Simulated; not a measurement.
# B2O6Li2Tl2, a composed functional: a self-consistent calculation at fixed positions

Program: an electronic-structure code (development build), plane waves with its own PAW datasets. The cell is a known structure type with other elements put in, at an estimated volume. It was generated, and needn't be a real material.

## Input

Lengths are in Å, energies in eV and positions fractional. Keys for the starting density, mixing and convergence are left out.

```yaml
crystal:
  lattice:
    - [2.057893, 4.17812, 2.719921]
    - [6.332837, 0.0, 0.0]
    - [-0.03419, 0.134368, -5.439843]
  atoms:
    - { symbol: B, position: [0.1958, 0.734, 0.9317] }
    - { symbol: B, position: [0.8042, 0.266, 0.0683] }
    - { symbol: O, position: [0.3716, 0.8183, 0.8583] }
    - { symbol: O, position: [0.6284, 0.1817, 0.1417] }
    - { symbol: O, position: [0.2702, 0.6993, 0.2222] }
    - { symbol: O, position: [0.7298, 0.3007, 0.7778] }
    - { symbol: Li, position: [0.434, 0.334, 0.367] }
    - { symbol: Li, position: [0.566, 0.666, 0.633] }
    - { symbol: Tl, position: [0.15638, 0.23398, 0.74216] }
    - { symbol: Tl, position: [0.84362, 0.76602, 0.25784] }
    - { symbol: O, position: [0.0426, 0.322, 0.287] }
    - { symbol: O, position: [0.9574, 0.678, 0.713] }
kpoints:
  mp_grid: { grid: [4, 3, 4], shift: [0.5, 0.0, 0.5] }
magnetization:
  spin_polarized: false
scf:
  occupations: { method: fermi_dirac }
  lower_state_search: "off"
hamiltonian:
  pseudopotentials: { kind: paw }
  xc: { exchange: r2scan, correlation: pbe }
total_charge: -1
basis:
  ecutwfc: 500
```

## Result

- Free energy: -27046.9789 eV per cell, -2253.9149 eV per atom (its zero depends on the PAW datasets)
- Energy extrapolated to zero smearing: -27046.9331 eV per cell
- Valence electrons: 75
- k-points at the start of the run: 24
- Spin: not polarised

Electrons near each atom are the smooth valence density's integral over a sphere (radii in Å: B 1.15, O 0.95, Li 1.40, Tl 1.40). The spheres may overlap, only waves up to 11 Å⁻¹ are summed, and the values aren't ionic charges.

| Atom | Electrons |
|---|---|
| B 1 | 4.67 |
| B 2 | 4.67 |
| O 3 | 5.87 |
| O 4 | 5.87 |
| O 5 | 5.89 |
| O 6 | 5.89 |
| Li 7 | 3.43 |
| Li 8 | 3.43 |
| Tl 9 | 11.42 |
| Tl 10 | 11.42 |
| O 11 | 5.88 |
| O 12 | 5.88 |

Long-wave Fourier components of the smooth valence density, as its integral over the cell times exp(-iG·r), in electrons:

| h k l | d, Å | Re | Im |
|---|---|---|---|
| 0 1 0 | 5.707 | -4.61 | 0.00 |
| 0 0 1 | 4.632 | 5.66 | 0.00 |
| 1 0 -1 | 4.529 | -12.7 | 0.00 |
| 1 1 0 | 4.453 | -3.37 | 0.00 |
| 1 0 0 | 4.244 | 8.95 | 0.00 |
| 0 1 1 | 4.067 | 11.2 | 0.00 |
| 1 1 -1 | 4.066 | -6.95 | 0.00 |
| 0 1 -1 | 3.259 | -1.39 | 0.00 |
| 1 -1 -1 | 3.188 | -14.0 | 0.00 |
| 1 2 0 | 3.061 | -7.11 | 0.00 |
| 1 -1 0 | 2.863 | -5.37 | 0.00 |
| 0 2 0 | 2.853 | -35.2 | 0.00 |
| 1 1 1 | 2.736 | 18.2 | 0.00 |
| 1 2 -1 | 2.735 | -1.20 | 0.00 |

This state isn't known to be the ground state.
